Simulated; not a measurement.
# H2Se, PBE: a self-consistent calculation at fixed positions

Program: an electronic-structure code (development build), plane waves with its own PAW datasets. The cell is a known structure type with other elements put in, at an estimated volume, with no exact symmetry. It was generated, and needn't be a real material.

## Input

Lengths are in Å, energies in eV and positions fractional. Keys for the starting density, mixing and convergence are left out.

```yaml
crystal:
  lattice:
    - [0.02612579, 2.82971734, 2.85334447]
    - [2.90442162, -0.07012325, 2.9495945]
    - [2.99365229, 3.01519704, -0.15935292]
  atoms:
    - { symbol: H, position: [0.146433, 0.330674, 0.271158] }
    - { symbol: H, position: [0.671531, 0.700554, 0.776918] }
    - { symbol: Se, position: [0.941246, 0.072895, 0.964207] }
kpoints:
  mp_grid: { grid: [6, 5, 5], shift: [0.5, 0.5, 0.0] }
magnetization:
  spin_polarized: false
scf:
  occupations: { method: fermi_dirac, width: 0.1411 }
  lower_state_search: "off"
hamiltonian:
  pseudopotentials: { kind: paw }
  xc: pbe
basis:
  ecutwfc: 420
```

## Result

- Free energy: -5497.3414 eV per cell, -1832.4471 eV per atom (its zero depends on the PAW datasets)
- Energy extrapolated to zero smearing: -5497.3118 eV per cell
- Valence electrons: 18
- k-points at the start of the run: 75
- Spin: not polarised

Electrons near each atom are the smooth valence density's integral over a sphere (radii in Å: H 0.66, Se 1.40). The spheres may overlap, only waves up to 11 Å⁻¹ are summed, and the values aren't ionic charges.

| Atom | Electrons |
|---|---|
| H 1 | 0.41 |
| H 2 | 0.43 |
| Se 3 | 14.54 |

Long-wave Fourier components of the smooth valence density, as the integral over the cell of the density times exp(-iG·r), in electrons:

| h k l | d, Å | Re | Im |
|---|---|---|---|
| 0 0 1 | 3.581 | 11.6 | 2.67 |
| 0 1 0 | 3.440 | 9.98 | -5.16 |
| 1 1 1 | 3.336 | 11.7 | 1.66 |
| 1 0 0 | 3.295 | 10.7 | 4.16 |
| 1 1 0 | 2.972 | 9.73 | -1.50 |
| 1 0 1 | 2.948 | 7.82 | 5.55 |
| 0 1 1 | 2.934 | 9.35 | -2.23 |
| 0 1 -1 | 2.188 | 7.23 | -5.24 |
| 1 1 2 | 2.120 | 8.31 | 3.01 |
| 1 0 -1 | 2.108 | 8.55 | 1.65 |
| 1 2 1 | 2.069 | 8.08 | -2.37 |
| 1 -1 0 | 2.041 | 5.83 | 6.15 |
| 2 1 1 | 2.009 | 7.17 | 4.26 |
| 1 1 -1 | 1.849 | 6.66 | -2.32 |

This state isn't known to be the ground state.
